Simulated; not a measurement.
# YRh2Si2, PBEsol with spin-orbit coupling: a self-consistent calculation at fixed positions

Program: an electronic-structure code (development build), plane waves with its own PAW datasets. The cell is a known structure type with other elements put in, at an estimated volume. It was generated, and needn't be a real material.

## Input

Lengths are in Å, energies in eV and positions fractional. Keys for the starting density, mixing and convergence are left out.

```yaml
crystal:
  lattice:
    - [0.0, 4.091297, 0.0]
    - [4.091297, 0.0, 0.0]
    - [2.045648, 2.045648, -4.880793]
  atoms:
    - { symbol: "Y", position: [0.0, 0.0, 0.0] }
    - { symbol: Rh, position: [0.75, 0.25, 0.5], spin: 1, spin_axis: [0.36055, 0.36055, -0.86024] }
    - { symbol: Rh, position: [0.25, 0.75, 0.5], spin: 1, spin_axis: [0.36055, 0.36055, -0.86024] }
    - { symbol: Si, position: [0.375, 0.375, 0.25] }
    - { symbol: Si, position: [0.625, 0.625, 0.75] }
kpoints:
  mp_grid: { grid: [5, 5, 4], shift: [0.5, 0.5, 0.5] }
magnetization:
  noncollinear: true
  spin_orbit: true
scf:
  occupations: { method: fermi_dirac, width: 0.1041 }
hamiltonian:
  pseudopotentials: { kind: paw_fr }
  xc: pbesol
basis:
  ecutwfc: 420
```

## Result

- Free energy: -17725.7019 eV per cell, -3545.1404 eV per atom (its zero depends on the PAW datasets)
- Energy extrapolated to zero smearing: -17725.6564 eV per cell
- Valence electrons: 53
- k-points at the start of the run: 30
- Spin: spinor wavefunctions, with every site's spin moment under 0.01 μB

Electrons near each atom are the smooth valence density's integral over a sphere (radii in Å: Y 1.40, Rh 1.40, Si 1.40). The spheres may overlap, only waves up to 11 Å⁻¹ are summed, and the values aren't ionic charges.

| Atom | Electrons |
|---|---|
| Y 1 | 8.87 |
| Rh 2 | 16.60 |
| Rh 3 | 16.60 |
| Si 4 | 3.91 |
| Si 5 | 3.91 |

Long-wave Fourier components of the smooth valence density, as its integral over the cell times exp(-iG·r), in electrons:

| h k l | d, Å | Re | Im |
|---|---|---|---|
| 0 0 1 | 4.881 | -20.3 | 0.00 |
| 0 1 0 | 3.773 | 4.05 | 0.00 |
| 1 0 0 | 3.773 | 4.05 | 0.00 |
| 0 1 1 | 3.773 | 4.05 | 0.00 |
| 1 0 1 | 3.773 | 4.05 | 0.00 |
| 1 -1 0 | 2.893 | -13.9 | 0.00 |
| 1 1 1 | 2.893 | -13.9 | 0.00 |
| 0 1 -1 | 2.547 | 5.05 | 0.00 |
| 1 0 -1 | 2.547 | 5.05 | 0.00 |
| 0 1 2 | 2.547 | 5.06 | 0.00 |
| 1 0 2 | 2.547 | 5.06 | 0.00 |
| 1 1 0 | 2.489 | 21.8 | 0.00 |
| 1 -1 1 | 2.489 | 21.8 | 0.00 |
| 1 -1 -1 | 2.489 | 21.8 | 0.00 |

This state isn't known to be the ground state.
